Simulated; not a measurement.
# CuS2Ag, PBEsol with spin-orbit coupling: a self-consistent calculation at fixed positions

Program: an electronic-structure code (development build), plane waves with its own PAW datasets. The cell is a known structure type with other elements put in, at an estimated volume. It was generated, and needn't be a real material.

## Input

Lengths are in Å, energies in eV and positions fractional. Keys for the starting density, mixing and convergence are left out.

```yaml
crystal:
  lattice:
    - [3.54696033, 0.0, 0.0]
    - [-1.77347966, 3.07176321, 0.0]
    - [-1.77347966, 1.02392073, 6.94308331]
  atoms:
    - { symbol: Cu, position: [0.0, 0.0, 0.0], spin: 1, spin_axis: [-0.245, 0.14145, 0.95915] }
    - { symbol: S, position: [0.73, 0.27, 0.19] }
    - { symbol: S, position: [0.274, 0.726, 0.822] }
    - { symbol: Ag, position: [0.155, 0.845, 0.465] }
kpoints:
  mp_grid: { grid: [6, 6, 3], shift: [0.0, 0.0, 0.0] }
magnetization:
  noncollinear: true
  spin_orbit: true
scf:
  occupations: { method: fermi_dirac, width: 0.0299 }
hamiltonian:
  pseudopotentials: { kind: paw_fr }
  xc: pbesol
basis:
  ecutwfc: 420
```

## Result

- Free energy: -15883.1771 eV per cell, -3970.7943 eV per atom (its zero depends on the PAW datasets)
- Energy extrapolated to zero smearing: -15883.1700 eV per cell
- Valence electrons: 50
- k-points at the start of the run: 108
- Spin: spinor wavefunctions, with every site's spin moment under 0.01 μB

Electrons near each atom are the smooth valence density's integral over a sphere (radii in Å: Cu 1.40, S 1.32, Ag 1.40). The spheres may overlap, only waves up to 11 Å⁻¹ are summed, and the values aren't ionic charges.

| Atom | Electrons |
|---|---|
| Cu 1 | 18.69 |
| S 2 | 5.21 |
| S 3 | 5.22 |
| Ag 4 | 17.91 |

Long-wave Fourier components of the smooth valence density, as its integral over the cell times exp(-iG·r), in electrons:

| h k l | d, Å | Re | Im |
|---|---|---|---|
| 0 0 1 | 6.943 | 5.03 | -3.93 |
| 0 0 2 | 3.471 | 23.6 | 6.21 |
| 0 1 0 | 3.039 | 21.0 | 10.5 |
| 1 0 0 | 3.039 | 21.0 | -10.5 |
| 1 -1 -1 | 3.039 | 21.0 | 10.5 |
| 0 1 1 | 2.946 | 5.02 | -11.4 |
| 1 0 -1 | 2.946 | 5.02 | 11.4 |
| 1 -1 0 | 2.946 | 5.01 | -11.4 |
| 0 1 -1 | 2.646 | 8.66 | -7.65 |
| 1 0 1 | 2.646 | 8.66 | 7.65 |
| 1 -1 -2 | 2.646 | 8.65 | -7.65 |
| 0 1 2 | 2.472 | 12.6 | 10.7 |
| 1 0 -2 | 2.472 | 12.6 | -10.7 |
| 1 -1 1 | 2.472 | 12.6 | 10.7 |

This state isn't known to be the ground state.
